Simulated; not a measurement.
# LiGe, PBE: a self-consistent calculation at fixed positions

Program: an electronic-structure code (development build), plane waves with its own PAW datasets. The cell is a known structure type with other elements put in, then strained and with its atoms displaced. It was generated, and needn't be a real material.

## Input

Lengths are in Å, energies in eV and positions fractional. Keys for the starting density, mixing and convergence are left out.

```yaml
crystal:
  lattice:
    - [-0.056618, 2.156064, 2.291779]
    - [2.069001, 0.02432, 2.21084]
    - [2.05898, 2.065104, 0.034342]
  atoms:
    - { symbol: Li, position: [0.476979, 0.482382, 0.521467] }
    - { symbol: Ge, position: [0.997848, 0.018616, 0.988121] }
kpoints:
  mp_grid: { grid: [7, 7, 7], shift: [0.0, 0.0, 0.5] }
magnetization:
  spin_polarized: false
scf:
  occupations: { method: fermi_dirac }
  lower_state_search: "off"
hamiltonian:
  pseudopotentials: { kind: paw }
  xc: pbe
basis:
  ecutwfc: 420
```

## Result

- Free energy: -4496.9866 eV per cell, -2248.4933 eV per atom (its zero depends on the PAW datasets)
- Energy extrapolated to zero smearing: -4496.9745 eV per cell
- Valence electrons: 17
- k-points at the start of the run: 172
- Spin: not polarised

Electrons near each atom are the smooth valence density's integral over a sphere (radii in Å: Li 1.40, Ge 1.40). The spheres may overlap, only waves up to 11 Å⁻¹ are summed, and the values aren't ionic charges.

| Atom | Electrons |
|---|---|
| Li 1 | 4.84 |
| Ge 2 | 13.38 |

Long-wave Fourier components of the smooth valence density, as its integral over the cell times exp(-iG·r), in electrons:

| h k l | d, Å | Re | Im |
|---|---|---|---|
| 1 0 0 | 2.557 | 7.02 | -0.14 |
| 1 1 1 | 2.466 | 6.86 | -0.46 |
| 0 1 0 | 2.436 | 6.74 | -1.18 |
| 0 0 1 | 2.416 | 6.75 | 0.86 |
| 1 1 0 | 2.231 | 9.44 | -0.42 |
| 1 0 1 | 2.095 | 9.00 | 0.68 |
| 0 1 1 | 2.091 | 9.00 | -0.35 |
| 2 1 1 | 1.569 | 7.05 | 0.23 |
| 1 0 -1 | 1.542 | 6.93 | -0.01 |
| 1 2 1 | 1.511 | 6.77 | -0.54 |
| 1 -1 0 | 1.504 | 6.77 | 0.77 |
| 0 1 -1 | 1.489 | 6.63 | -0.77 |
| 1 1 2 | 1.458 | 6.63 | 0.23 |
| 2 1 0 | 1.362 | 3.99 | -0.88 |

This state isn't known to be the ground state.
